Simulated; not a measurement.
# Re2Ga2Si2, ωPBEh: a self-consistent calculation at fixed positions

Program: an electronic-structure code (development build), plane waves with its own PAW datasets. The cell is strained, with displaced atoms. It was generated, and needn't be a real material.

## Input

Lengths are in Å, energies in eV and positions fractional. Keys for the starting density, mixing and convergence are left out.

```yaml
crystal:
  lattice:
    - [3.314553, 0.00453, -0.002607]
    - [0.00453, 3.302866, -0.01638]
    - [-0.006574, -0.041302, 8.370048]
  atoms:
    - { symbol: Re, position: [0.763147, 0.706449, 0.736627], spin: 2.0 }
    - { symbol: Re, position: [0.224992, 0.281014, 0.265821], spin: 2.0 }
    - { symbol: Ga, position: [0.292607, 0.291329, 0.913021] }
    - { symbol: Ga, position: [0.723344, 0.76581, 0.067308] }
    - { symbol: Si, position: [0.760773, 0.751199, 0.430099] }
    - { symbol: Si, position: [0.238577, 0.226741, 0.600358] }
kpoints:
  mp_grid: { grid: [3, 3, 1], shift: [0, 0, 0] }
magnetization:
  spin_polarized: true
scf:
  occupations: { method: fermi_dirac }
hamiltonian:
  pseudopotentials: { kind: paw }
  xc: wpbeh
basis:
  ecutwfc: 420
```

## Result

The hybrid ran on the mesh above. Its free energy and density were then corrected to a 5×5×2 mesh, by adding the change that a PBE run showed between the two meshes.

- Free energy: -30559.2290 eV per cell, -5093.2048 eV per atom (its zero depends on the PAW datasets)
- Valence electrons: 64
- k-points at the start of the run: 5
- Spin: collinear, with every site's spin moment under 0.01 μB

Electrons near each atom are the smooth valence density's integral over a sphere (radii in Å: Re 1.40, Ga 1.40, Si 1.40). The spheres may overlap, only waves up to 11 Å⁻¹ are summed, and the values aren't ionic charges.

| Atom | Electrons |
|---|---|
| Re 1 | 13.77 |
| Re 2 | 13.43 |
| Ga 3 | 12.34 |
| Ga 4 | 12.17 |
| Si 5 | 3.50 |
| Si 6 | 3.65 |

Long-wave Fourier components of the smooth valence density, as its integral over the cell times exp(-iG·r), in electrons:

| h k l | d, Å | Re | Im |
|---|---|---|---|
| 0 0 1 | 8.370 | 13.3 | 1.87 |
| 0 0 2 | 4.185 | -7.52 | 1.43 |
| 1 0 0 | 3.314 | -1.72 | 0.33 |
| 0 1 0 | 3.303 | -5.60 | 0.15 |
| 1 0 -1 | 3.083 | 3.40 | 1.96 |
| 0 1 -1 | 3.083 | 5.88 | 2.96 |
| 1 0 1 | 3.080 | -11.1 | -0.55 |
| 0 1 1 | 3.062 | -7.72 | -1.41 |
| 0 0 3 | 2.790 | 6.25 | 0.28 |
| 0 1 -2 | 2.605 | -12.1 | 4.64 |
| 1 0 -2 | 2.600 | -18.3 | 2.64 |
| 1 0 2 | 2.596 | 11.2 | 1.00 |
| 0 1 2 | 2.580 | 17.5 | -0.52 |
| 1 1 0 | 2.343 | -26.9 | 2.43 |

This state isn't known to be the ground state.
